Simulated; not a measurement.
# Ba4H4Cl4, PBE: a self-consistent calculation at fixed positions

Program: an electronic-structure code (development build), plane waves with its own PAW datasets. The cell is strained, with displaced atoms. It was generated, and needn't be a real material.

## Input

Lengths are in Å, energies in eV and positions fractional. Keys for the starting density, mixing and convergence are left out.

```yaml
crystal:
  lattice:
    - [4.322412, 0.015144, -6.996916]
    - [-0.008529, 4.263549, -0.014489]
    - [4.215905, -0.032201, 6.931728]
  atoms:
    - { symbol: Ba, position: [0.387756, 0.496087, 0.606096] }
    - { symbol: Ba, position: [0.891834, 0.506765, 0.102094] }
    - { symbol: Ba, position: [0.366329, 0.002927, 0.146229] }
    - { symbol: Ba, position: [0.866592, 0.005922, 0.641783] }
    - { symbol: H, position: [0.996445, 0.012311, 0.995604] }
    - { symbol: H, position: [0.496463, 0.00371, 0.502569] }
    - { symbol: H, position: [0.250563, 0.50235, 0.247257] }
    - { symbol: H, position: [0.745525, 0.508178, 0.746351] }
    - { symbol: Cl, position: [0.182407, 0.50377, 0.821277] }
    - { symbol: Cl, position: [0.68134, 0.512647, 0.326838] }
    - { symbol: Cl, position: [0.071416, 0.004287, 0.413555] }
    - { symbol: Cl, position: [0.569117, 0.003117, 0.925538] }
kpoints:
  mp_grid: { grid: [3, 4, 3], shift: [0.0, 0.0, 0.5] }
magnetization:
  spin_polarized: false
scf:
  occupations: { method: fermi_dirac }
  lower_state_search: "off"
hamiltonian:
  pseudopotentials: { kind: paw }
  xc: pbe
basis:
  ecutwfc: 420
```

## Result

- Free energy: -28198.2714 eV per cell, -2349.8560 eV per atom (its zero depends on the PAW datasets)
- Energy extrapolated to zero smearing: -28198.2714 eV per cell
- Valence electrons: 72
- k-points at the start of the run: 19
- Spin: not polarised

Electrons near each atom are the smooth valence density's integral over a sphere (radii in Å: Ba 1.40, H 0.66, Cl 1.28). The spheres may overlap, only waves up to 11 Å⁻¹ are summed, and the values aren't ionic charges.

| Atom | Electrons |
|---|---|
| Ba 1 | 7.39 |
| Ba 2 | 7.39 |
| Ba 3 | 7.39 |
| Ba 4 | 7.38 |
| H 5 | 0.66 |
| H 6 | 0.65 |
| H 7 | 0.66 |
| H 8 | 0.65 |
| Cl 9 | 6.28 |
| Cl 10 | 6.27 |
| Cl 11 | 6.27 |
| Cl 12 | 6.27 |

Long-wave Fourier components of the smooth valence density, as its integral over the cell times exp(-iG·r), in electrons:

| h k l | d, Å | Re | Im |
|---|---|---|---|
| 1 0 0 | 7.329 | 0.02 | -0.26 |
| 0 0 1 | 7.230 | -0.03 | -0.25 |
| 1 0 -1 | 6.964 | -4.63 | 0.27 |
| 1 0 1 | 4.269 | 0.04 | 0.12 |
| 0 1 0 | 4.263 | 0.01 | 0.05 |
| 2 0 -1 | 4.105 | 0.79 | 0.32 |
| 1 0 -2 | 4.053 | -0.19 | 0.62 |
| 1 1 0 | 3.685 | -0.47 | 0.05 |
| 1 -1 0 | 3.685 | 0.36 | 0.06 |
| 0 1 -1 | 3.684 | -0.29 | 0.68 |
| 2 0 0 | 3.664 | 0.55 | 4.93 |
| 0 1 1 | 3.661 | 0.56 | -0.35 |
| 1 1 -1 | 3.647 | 0.10 | -4.29 |
| 1 -1 -1 | 3.625 | -0.29 | -3.80 |

This state isn't known to be the ground state.
